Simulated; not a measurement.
# TmAg2In, PBE +U: a self-consistent calculation at fixed positions

Program: an electronic-structure code (development build), plane waves with its own PAW datasets. The cell is a crystal's, with a point defect. It was generated, and needn't be a real material.

## Input

Lengths are in Å, energies in eV and positions fractional. Keys for the starting density, mixing and convergence are left out.

```yaml
crystal:
  lattice:
    - [0.003014, 3.20166, 3.506476]
    - [3.481559, -0.055281, 3.564771]
    - [3.525182, 3.303579, -0.098905]
  atoms:
    - { symbol: Tm, position: [0.503428, 0.541897, 0.498014] }
    - { symbol: Ag, position: [0.248155, 0.23697, 0.275856] }
    - { symbol: In, position: [0.735831, 0.76144, 0.776798] }
    - { symbol: Ag, position: [0.98152, 0.022012, 0.993952] }
kpoints:
  mp_grid: { grid: [5, 5, 5], shift: [0.0, 0.5, 0.0] }
magnetization:
  spin_polarized: true
scf:
  occupations: { method: fermi_dirac }
hamiltonian:
  pseudopotentials: { kind: paw }
  xc: pbe
  hubbard: { projectors: atomic, sites: [{ species: Tm, l: f, u_eff: 3.17 }] }
basis:
  ecutwfc: 420
```

## Result

- Free energy: -33690.7329 eV per cell, -8422.6832 eV per atom (its zero depends on the PAW datasets)
- Energy extrapolated to zero smearing: -33690.6799 eV per cell
- Valence electrons: 74
- k-points at the start of the run: 63
- Spin: collinear
- Total spin moment of the cell: about 1.3 μB

Electrons near each atom are the smooth valence density's integral over a sphere (radii in Å: Tm 1.40, Ag 1.40, In 1.40). The spheres may overlap, only waves up to 11 Å⁻¹ are summed, and the values aren't ionic charges. The spin moments are the program's own, from other spheres that don't overlap.

| Atom | Electrons | Spin moment, μB |
|---|---|---|
| Tm 1 | 21.00 | 1.25 |
| Ag 2 | 18.11 | 0.00 |
| In 3 | 11.58 | 0.00 |
| Ag 4 | 18.08 | 0.00 |

Eigenvalues of the Hubbard occupation matrices (spin up; spin down):

- Tm 1 4f: 0.99 1.00 1.00 1.00 1.00 1.00 1.00; 0.00 0.78 0.99 0.99 0.99 0.99 0.99

Long-wave Fourier components of the smooth valence density, as the integral over the cell of the density times exp(-iG·r), in electrons:

| h k l | d, Å | Re | Im |
|---|---|---|---|
| 0 0 1 | 4.076 | -4.06 | -5.22 |
| 0 1 0 | 4.009 | -0.80 | -2.90 |
| 1 1 1 | 3.924 | -2.86 | 10.7 |
| 1 0 0 | 3.915 | -3.91 | -3.50 |
| 1 1 0 | 3.582 | 7.96 | -6.67 |
| 0 1 1 | 3.502 | 8.23 | -2.50 |
| 1 0 1 | 3.277 | 8.42 | 4.58 |
| 1 0 -1 | 2.518 | 41.7 | 3.86 |
| 1 2 1 | 2.490 | 39.5 | -9.67 |
| 0 1 -1 | 2.475 | 40.5 | -2.48 |
| 1 1 2 | 2.409 | 39.4 | -7.22 |
| 1 -1 0 | 2.377 | 39.1 | 6.04 |
| 2 1 1 | 2.365 | 39.0 | -3.51 |
| 1 1 -1 | 2.175 | -1.45 | -0.63 |

This state isn't known to be the ground state. An open f shell has many self-consistent states, and a run often ends in a higher one.
